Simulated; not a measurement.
# HgO2Ni2, a composed functional: a self-consistent calculation at fixed positions

Program: an electronic-structure code (development build), plane waves with its own PAW datasets. The cell is a known structure type with other elements put in, at an estimated volume. It was generated, and needn't be a real material.

## Input

Lengths are in Å, energies in eV and positions fractional. Keys for the starting density, mixing and convergence are left out.

```yaml
crystal:
  lattice:
    - [0.0, 3.298686, 0.0]
    - [3.298686, 0.0, 0.0]
    - [1.649343, 1.649343, -5.674074]
  atoms:
    - { symbol: Hg, position: [0.0, 0.0, 0.0] }
    - { symbol: O, position: [0.1387, 0.1387, 0.7226] }
    - { symbol: O, position: [0.8613, 0.8613, 0.2774] }
    - { symbol: Ni, position: [0.333, 0.333, 0.334] }
    - { symbol: Ni, position: [0.667, 0.667, 0.666] }
kpoints:
  mp_grid: { grid: [6, 6, 3], shift: [0.0, 0.0, 0.0] }
magnetization:
  spin_polarized: false
scf:
  occupations: { method: tetrahedron }
  lower_state_search: "off"
hamiltonian:
  pseudopotentials: { kind: paw }
  xc: { exchange: r2scan, correlation: pbe }
basis:
  ecutwfc: 500
```

## Result

- Free energy: -26638.0959 eV per cell, -5327.6192 eV per atom (its zero depends on the PAW datasets)
- Valence electrons: 68
- k-points at the start of the run: 34
- Spin: not polarised

Electrons near each atom are the smooth valence density's integral over a sphere (radii in Å: Hg 1.40, O 0.95, Ni 1.38). The spheres may overlap, only waves up to 11 Å⁻¹ are summed, and the values aren't ionic charges.

| Atom | Electrons |
|---|---|
| Hg 1 | 21.21 |
| O 2 | 6.17 |
| O 3 | 6.17 |
| Ni 4 | 17.19 |
| Ni 5 | 17.19 |

Long-wave Fourier components of the smooth valence density, as its integral over the cell times exp(-iG·r), in electrons:

| h k l | d, Å | Re | Im |
|---|---|---|---|
| 0 0 1 | 5.674 | -1.28 | 0.00 |
| 0 1 0 | 3.168 | 4.91 | 0.00 |
| 0 1 1 | 3.168 | 4.91 | 0.00 |
| 1 0 0 | 3.168 | 4.91 | 0.00 |
| 1 0 1 | 3.168 | 4.91 | 0.00 |
| 0 0 2 | 2.837 | -9.22 | 0.00 |
| 0 1 2 | 2.486 | 28.3 | 0.00 |
| 0 1 -1 | 2.486 | 28.3 | 0.00 |
| 1 0 2 | 2.486 | 28.3 | 0.00 |
| 1 0 -1 | 2.486 | 28.3 | 0.00 |
| 1 1 1 | 2.333 | 40.7 | 0.00 |
| 1 -1 0 | 2.333 | 40.7 | 0.00 |
| 1 1 0 | 2.157 | -3.82 | 0.00 |
| 1 1 2 | 2.157 | -3.82 | 0.00 |

This state isn't known to be the ground state.
